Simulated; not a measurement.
# Bi2Mg2Na2, a composed functional: a self-consistent calculation at fixed positions

Program: an electronic-structure code (development build), plane waves with its own PAW datasets. The cell is a known structure type with other elements put in, at an estimated volume. It was generated, and needn't be a real material.

## Input

Lengths are in Å, energies in eV and positions fractional. Keys for the starting density, mixing and convergence are left out.

```yaml
crystal:
  lattice:
    - [4.650731, 0.0, 0.0]
    - [0.0, 4.650731, 0.0]
    - [0.0, 0.0, 7.507292]
  atoms:
    - { symbol: Bi, position: [0.25, 0.25, 0.21441] }
    - { symbol: Bi, position: [0.75, 0.75, 0.78559] }
    - { symbol: Mg, position: [0.75, 0.25, 0.0] }
    - { symbol: Mg, position: [0.25, 0.75, 0.0] }
    - { symbol: Na, position: [0.25, 0.25, 0.63048] }
    - { symbol: Na, position: [0.75, 0.75, 0.36952] }
kpoints:
  mp_grid: { grid: [4, 4, 3], shift: [0.5, 0.5, 0.0] }
magnetization:
  spin_polarized: false
scf:
  occupations: { method: fermi_dirac }
  lower_state_search: "off"
hamiltonian:
  pseudopotentials: { kind: paw }
  xc: { exchange: r2scan, correlation: pbe }
basis:
  ecutwfc: 500
```

## Result

- Free energy: -31651.6660 eV per cell, -5275.2777 eV per atom (its zero depends on the PAW datasets)
- Energy extrapolated to zero smearing: -31651.6660 eV per cell
- Valence electrons: 68
- k-points at the start of the run: 6
- Spin: not polarised

Electrons near each atom are the smooth valence density's integral over a sphere (radii in Å: Bi 1.40, Mg 1.40, Na 1.40). The spheres may overlap, only waves up to 11 Å⁻¹ are summed, and the values aren't ionic charges.

| Atom | Electrons |
|---|---|
| Bi 1 | 13.10 |
| Bi 2 | 13.10 |
| Mg 3 | 8.99 |
| Mg 4 | 8.99 |
| Na 5 | 8.19 |
| Na 6 | 8.19 |

Long-wave Fourier components of the smooth valence density, as its integral over the cell times exp(-iG·r), in electrons:

| h k l | d, Å | Re | Im |
|---|---|---|---|
| 0 0 1 | 7.507 | 13.0 | 0.00 |
| 0 1 1 | 3.954 | -9.38 | 0.00 |
| 0 1 -1 | 3.954 | 9.38 | 0.00 |
| 1 0 1 | 3.954 | -9.38 | 0.00 |
| 1 0 -1 | 3.954 | 9.38 | 0.00 |
| 0 0 2 | 3.754 | -3.30 | 0.00 |
| 1 1 0 | 3.289 | -16.5 | 0.00 |
| 1 -1 0 | 3.289 | 16.5 | 0.00 |
| 1 1 1 | 3.012 | 19.7 | 0.00 |
| 1 1 -1 | 3.012 | 19.7 | 0.00 |
| 1 -1 1 | 3.012 | -19.7 | 0.00 |
| 1 -1 -1 | 3.012 | -19.7 | 0.00 |
| 0 1 2 | 2.921 | -19.8 | 0.00 |
| 0 1 -2 | 2.921 | 19.8 | 0.00 |

This state isn't known to be the ground state.
